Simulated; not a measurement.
# Ag2Gd, a composed functional: a self-consistent calculation at fixed positions

Program: an electronic-structure code (development build), plane waves with its own PAW datasets. The cell is strained, with displaced atoms. It was generated, and needn't be a real material.

## Input

Lengths are in Å, energies in eV and positions fractional. Keys for the starting density, mixing and convergence are left out.

```yaml
crystal:
  lattice:
    - [0.123648, 3.851467, -0.018585]
    - [3.61304, 0.123648, 0.061226]
    - [1.791857, 2.010775, -4.650981]
  atoms:
    - { symbol: Ag, position: [0.356566, 0.309533, 0.341402] }
    - { symbol: Ag, position: [0.657298, 0.656478, 0.622213] }
    - { symbol: Gd, position: [0.007798, 0.026505, 0.985949] }
kpoints:
  mp_grid: { grid: [5, 5, 4], shift: [0.0, 0.0, 0.5] }
magnetization:
  spin_polarized: false
scf:
  occupations: { method: gaussian, width: 0.0136 }
  lower_state_search: "off"
hamiltonian:
  pseudopotentials: { kind: paw }
  xc: { exchange: { pbe: 0.41, slater: 0.59 }, correlation: pbesol }
basis:
  ecutwfc: 420
```

## Result

- Free energy: -24153.0475 eV per cell, -8051.0158 eV per atom (its zero depends on the PAW datasets)
- Energy extrapolated to zero smearing: -24153.0420 eV per cell
- Valence electrons: 56
- k-points at the start of the run: 50
- Spin: not polarised

Electrons near each atom are the smooth valence density's integral over a sphere (radii in Å: Ag 1.40, Gd 1.40). The spheres may overlap, only waves up to 11 Å⁻¹ are summed, and the values aren't ionic charges.

| Atom | Electrons |
|---|---|
| Ag 1 | 18.11 |
| Ag 2 | 18.11 |
| Gd 3 | 15.86 |

Long-wave Fourier components of the smooth valence density, as its integral over the cell times exp(-iG·r), in electrons:

| h k l | d, Å | Re | Im |
|---|---|---|---|
| 0 0 1 | 4.670 | -6.16 | -1.07 |
| 1 0 1 | 3.570 | 4.84 | -0.04 |
| 1 0 0 | 3.541 | -4.57 | 0.14 |
| 0 1 0 | 3.403 | -1.19 | -3.28 |
| 0 1 1 | 3.326 | 1.04 | -3.22 |
| 1 1 1 | 2.722 | 31.9 | 2.79 |
| 1 -1 0 | 2.547 | 30.4 | -2.19 |
| 1 0 2 | 2.433 | 27.2 | 4.59 |
| 1 0 -1 | 2.406 | 28.8 | -4.41 |
| 0 1 -1 | 2.397 | 28.3 | -2.28 |
| 1 1 0 | 2.370 | -0.89 | -2.36 |
| 0 0 2 | 2.335 | 4.23 | 0.54 |
| 1 1 2 | 2.334 | -6.94 | -4.88 |
| 0 1 2 | 2.318 | 26.1 | 6.37 |

This state isn't known to be the ground state.
